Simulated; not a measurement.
# F6SiBa, a composed functional: a self-consistent calculation at fixed positions

Program: an electronic-structure code (development build), plane waves with its own PAW datasets. The cell matches entry 1530106 of the Crystallography Open Database, at 1.006 times its volume per atom.

## Input

Lengths are in Å, energies in eV and positions fractional. Keys for the starting density, mixing and convergence are left out.

```yaml
crystal:
  lattice:
    - [3.601497, 2.07933, 2.342882]
    - [-3.601497, 2.07933, 2.342882]
    - [0.0, -4.158649, 2.342882]
  atoms:
    - { symbol: F, position: [0.2515, 0.9227, 0.2515] }
    - { symbol: F, position: [0.2515, 0.2515, 0.9227] }
    - { symbol: F, position: [0.9227, 0.2515, 0.2515] }
    - { symbol: F, position: [0.7485, 0.0773, 0.7485] }
    - { symbol: F, position: [0.0773, 0.7485, 0.7485] }
    - { symbol: F, position: [0.7485, 0.7485, 0.0773] }
    - { symbol: Si, position: [0.0, 0.0, 0.0] }
    - { symbol: Ba, position: [0.5, 0.5, 0.5] }
kpoints:
  mp_grid: { grid: [2, 2, 2], shift: [0, 0, 0] }
magnetization:
  spin_polarized: false
scf:
  occupations: { method: cold, width: 0.1348 }
hamiltonian:
  pseudopotentials: { kind: paw }
  xc: { exchange: pbe, correlation: pbe, exx: { coeff: 0.102 } }
basis:
  ecutwfc: 420
```

## Result

The hybrid ran on the mesh above. Its free energy and density were then corrected to a 4×4×4 mesh, by adding the change that a PBE run showed between the two meshes.

- Free energy: -11448.8352 eV per cell, -1431.1044 eV per atom (its zero depends on the PAW datasets)
- Valence electrons: 56
- k-points at the start of the run: 4
- Spin: not polarised

Electrons near each atom are the smooth valence density's integral over a sphere (radii in Å: F 0.96, Si 1.40, Ba 1.40). The spheres may overlap, only waves up to 11 Å⁻¹ are summed, and the values aren't ionic charges.

| Atom | Electrons |
|---|---|
| F 1 | 6.82 |
| F 2 | 6.82 |
| F 3 | 6.82 |
| F 4 | 6.82 |
| F 5 | 6.82 |
| F 6 | 6.82 |
| Si 7 | 7.98 |
| Ba 8 | 7.29 |

Long-wave Fourier components of the smooth valence density, as its integral over the cell times exp(-iG·r), in electrons:

| h k l | d, Å | Re | Im |
|---|---|---|---|
| 0 0 1 | 4.665 | 7.10 | 0.00 |
| 0 1 0 | 4.665 | 7.10 | 0.00 |
| 1 0 0 | 4.665 | 7.10 | 0.00 |
| 1 0 -1 | 3.602 | 6.44 | 0.00 |
| 1 -1 0 | 3.602 | 6.44 | 0.00 |
| 0 1 -1 | 3.602 | 6.44 | 0.00 |
| 0 1 1 | 3.062 | 3.51 | 0.00 |
| 1 0 1 | 3.062 | 3.51 | 0.00 |
| 1 1 0 | 3.062 | 3.51 | 0.00 |
| 1 1 -1 | 2.851 | 7.09 | 0.00 |
| 1 -1 1 | 2.851 | 7.09 | 0.00 |
| 1 -1 -1 | 2.851 | 7.09 | 0.00 |
| 1 1 1 | 2.343 | -26.7 | 0.00 |
| 0 0 2 | 2.333 | -11.2 | 0.00 |

This state isn't known to be the ground state.
